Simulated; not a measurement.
# InNAs3, r2SCAN: a self-consistent calculation at fixed positions

Program: an electronic-structure code (development build), plane waves with its own PAW datasets. The cell is a known structure type with other elements put in, at an estimated volume. It was generated, and needn't be a real material.

## Input

Lengths are in Å, energies in eV and positions fractional. Keys for the starting density, mixing and convergence are left out.

```yaml
crystal:
  lattice:
    - [4.473727, 0.0, 0.0]
    - [0.0, 4.473727, 0.0]
    - [0.0, 0.0, 4.473727]
  atoms:
    - { symbol: In, position: [0.0, 0.0, 0.0] }
    - { symbol: "N", position: [0.5, 0.5, 0.5] }
    - { symbol: As, position: [0.5, 0.5, 0.0] }
    - { symbol: As, position: [0.0, 0.5, 0.5] }
    - { symbol: As, position: [0.5, 0.0, 0.5] }
kpoints:
  mp_grid: { grid: [4, 4, 4], shift: [0.5, 0.5, 0.5] }
magnetization:
  spin_polarized: false
scf:
  occupations: { method: gaussian, width: 0.2162 }
  lower_state_search: "off"
hamiltonian:
  pseudopotentials: { kind: paw }
  xc: r2scan
basis:
  ecutwfc: 500
```

## Result

- Free energy: -20586.1668 eV per cell, -4117.2334 eV per atom (its zero depends on the PAW datasets)
- Energy extrapolated to zero smearing: -20586.0809 eV per cell
- Valence electrons: 63
- k-points at the start of the run: 4
- Spin: not polarised

Electrons near each atom are the smooth valence density's integral over a sphere (radii in Å: In 1.40, N 1.02, As 1.40). The spheres may overlap, only waves up to 11 Å⁻¹ are summed, and the values aren't ionic charges.

| Atom | Electrons |
|---|---|
| In 1 | 11.32 |
| N 2 | 4.77 |
| As 3 | 13.88 |
| As 4 | 13.88 |
| As 5 | 13.88 |

Long-wave Fourier components of the smooth valence density, as its integral over the cell times exp(-iG·r), in electrons:

| h k l | d, Å | Re | Im |
|---|---|---|---|
| 0 0 1 | 4.474 | -6.53 | 0.00 |
| 0 1 0 | 4.474 | -6.53 | 0.00 |
| 1 0 0 | 4.474 | -6.53 | 0.00 |
| 0 1 1 | 3.163 | 0.96 | 0.00 |
| 0 1 -1 | 3.163 | 0.96 | 0.00 |
| 1 0 1 | 3.163 | 0.96 | 0.00 |
| 1 0 -1 | 3.163 | 0.96 | 0.00 |
| 1 1 0 | 3.163 | 0.96 | 0.00 |
| 1 -1 0 | 3.163 | 0.96 | 0.00 |
| 1 1 1 | 2.583 | 30.4 | 0.00 |
| 1 1 -1 | 2.583 | 30.4 | 0.00 |
| 1 -1 1 | 2.583 | 30.4 | 0.00 |
| 1 -1 -1 | 2.583 | 30.4 | 0.00 |
| 0 0 2 | 2.237 | 31.8 | 0.00 |

This state isn't known to be the ground state.
